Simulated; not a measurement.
# Zr2Br2, LDA: a self-consistent calculation at fixed positions

Program: an electronic-structure code (development build), plane waves with its own PAW datasets. The cell is a known structure type with other elements put in, at an estimated volume, with no exact symmetry. It was generated, and needn't be a real material.

## Input

Lengths are in Å, energies in eV and positions fractional. Keys for the starting density, mixing and convergence are left out.

```yaml
crystal:
  lattice:
    - [3.62864789, 0.10860501, 0.11840518]
    - [-1.72026892, 2.93272517, -0.11106724]
    - [-1.46670323, 0.78140819, 10.03194296]
  atoms:
    - { symbol: Zr, position: [0.103338, 0.721244, 0.618963] }
    - { symbol: Zr, position: [0.766991, 0.189192, 0.347986] }
    - { symbol: Br, position: [0.44405, 0.741597, 0.166711] }
    - { symbol: Br, position: [0.692586, 0.423289, 0.84557] }
kpoints:
  mp_grid: { grid: [6, 6, 2], shift: [0.0, 0.5, 0.0] }
magnetization:
  spin_polarized: false
scf:
  occupations: { method: fermi_dirac }
  lower_state_search: "off"
hamiltonian:
  pseudopotentials: { kind: paw }
  xc: lda
basis:
  ecutwfc: 420
```

## Result

- Free energy: -13544.6652 eV per cell, -3386.1663 eV per atom (its zero depends on the PAW datasets)
- Energy extrapolated to zero smearing: -13544.6274 eV per cell
- Valence electrons: 38
- k-points at the start of the run: 36
- Spin: not polarised

Electrons near each atom are the smooth valence density's integral over a sphere (radii in Å: Zr 1.40, Br 1.40). The spheres may overlap, only waves up to 11 Å⁻¹ are summed, and the values aren't ionic charges.

| Atom | Electrons |
|---|---|
| Zr 1 | 9.79 |
| Zr 2 | 10.02 |
| Br 3 | 6.25 |
| Br 4 | 6.04 |

Long-wave Fourier components of the smooth valence density, as its integral over the cell times exp(-iG·r), in electrons:

| h k l | d, Å | Re | Im |
|---|---|---|---|
| 0 0 1 | 10.088 | -7.72 | -1.76 |
| 0 0 2 | 5.044 | -6.49 | 0.04 |
| 0 0 3 | 3.363 | 3.57 | 4.19 |
| 1 0 0 | 3.178 | 1.62 | 4.41 |
| 1 0 -1 | 3.091 | -10.1 | -4.10 |
| 1 -1 0 | 2.994 | -10.6 | -1.27 |
| 0 1 0 | 2.978 | -1.39 | 1.85 |
| 1 0 1 | 2.975 | -1.60 | 4.31 |
| 1 -1 -1 | 2.974 | -3.98 | -0.67 |
| 0 1 1 | 2.905 | -6.52 | -4.70 |
| 0 1 -1 | 2.809 | 2.70 | 3.68 |
| 1 -1 1 | 2.777 | 13.5 | 2.57 |
| 1 0 -2 | 2.774 | 12.6 | 0.01 |
| 1 -1 -2 | 2.729 | 3.41 | -1.17 |

This state isn't known to be the ground state.
